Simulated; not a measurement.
# Co2F4, r2SCAN +U: a self-consistent calculation at fixed positions

Program: an electronic-structure code (development build), plane waves with its own PAW datasets. The cell is a known structure type with other elements put in, at an estimated volume. It was generated, and needn't be a real material.

## Input

Lengths are in Å, energies in eV and positions fractional. Keys for the starting density, mixing and convergence are left out.

```yaml
crystal:
  lattice:
    - [4.86367078, 0.0, 0.0]
    - [0.0, 4.86367078, 0.0]
    - [0.0, 0.0, 3.19714214]
  atoms:
    - { symbol: Co, position: [0.0, 0.0, 0.0], spin: 3.0 }
    - { symbol: Co, position: [0.5, 0.5, 0.5], spin: -3.0 }
    - { symbol: F, position: [0.304, 0.304, 0.0] }
    - { symbol: F, position: [0.696, 0.696, 0.0] }
    - { symbol: F, position: [0.804, 0.196, 0.5] }
    - { symbol: F, position: [0.196, 0.804, 0.5] }
kpoints:
  mp_grid: { grid: [4, 4, 6], shift: [0.5, 0.5, 0.5] }
magnetization:
  spin_polarized: true
scf:
  occupations: { method: fermi_dirac }
hamiltonian:
  pseudopotentials: { kind: paw }
  xc: r2scan
  hubbard:
    projectors: all-electron-ortho-atomic
    sites: [{ species: Co, l: d, u_eff: 4.96 }]
basis:
  ecutwfc: 500
```

## Result

- Free energy: -13502.9102 eV per cell, -2250.4850 eV per atom (its zero depends on the PAW datasets)
- Energy extrapolated to zero smearing: -13502.9102 eV per cell
- Valence electrons: 62
- k-points at the start of the run: 18
- Spin: collinear
- Total spin moment of the cell: about 0.0 μB

Electrons near each atom are the smooth valence density's integral over a sphere (radii in Å: Co 1.39, F 0.96). The spheres may overlap, only waves up to 11 Å⁻¹ are summed, and the values aren't ionic charges. The spin moments are the program's own, from other spheres that don't overlap.

| Atom | Electrons | Spin moment, μB |
|---|---|---|
| Co 1 | 16.10 | 2.70 |
| Co 2 | 16.10 | -2.70 |
| F 3 | 6.77 | -0.02 |
| F 4 | 6.77 | -0.02 |
| F 5 | 6.77 | 0.02 |
| F 6 | 6.77 | 0.02 |

Long-wave Fourier components of the smooth valence density, as its integral over the cell times exp(-iG·r), in electrons:

| h k l | d, Å | Re | Im |
|---|---|---|---|
| 1 1 0 | 3.439 | 28.8 | 0.00 |
| 1 -1 0 | 3.439 | 28.8 | 0.00 |
| 0 1 1 | 2.672 | 16.4 | 0.00 |
| 0 1 -1 | 2.672 | 16.4 | 0.00 |
| 1 0 1 | 2.672 | 16.4 | 0.00 |
| 1 0 -1 | 2.672 | 16.4 | 0.00 |
| 0 2 0 | 2.432 | 7.21 | 0.00 |
| 2 0 0 | 2.432 | 7.21 | 0.00 |
| 1 1 1 | 2.342 | -16.5 | 0.00 |
| 1 1 -1 | 2.342 | -16.5 | 0.00 |
| 1 -1 1 | 2.342 | 16.5 | 0.00 |
| 1 -1 -1 | 2.342 | 16.5 | 0.00 |
| 1 2 0 | 2.175 | 10.3 | 0.00 |
| 1 -2 0 | 2.175 | -10.3 | 0.00 |

This state isn't known to be the ground state.
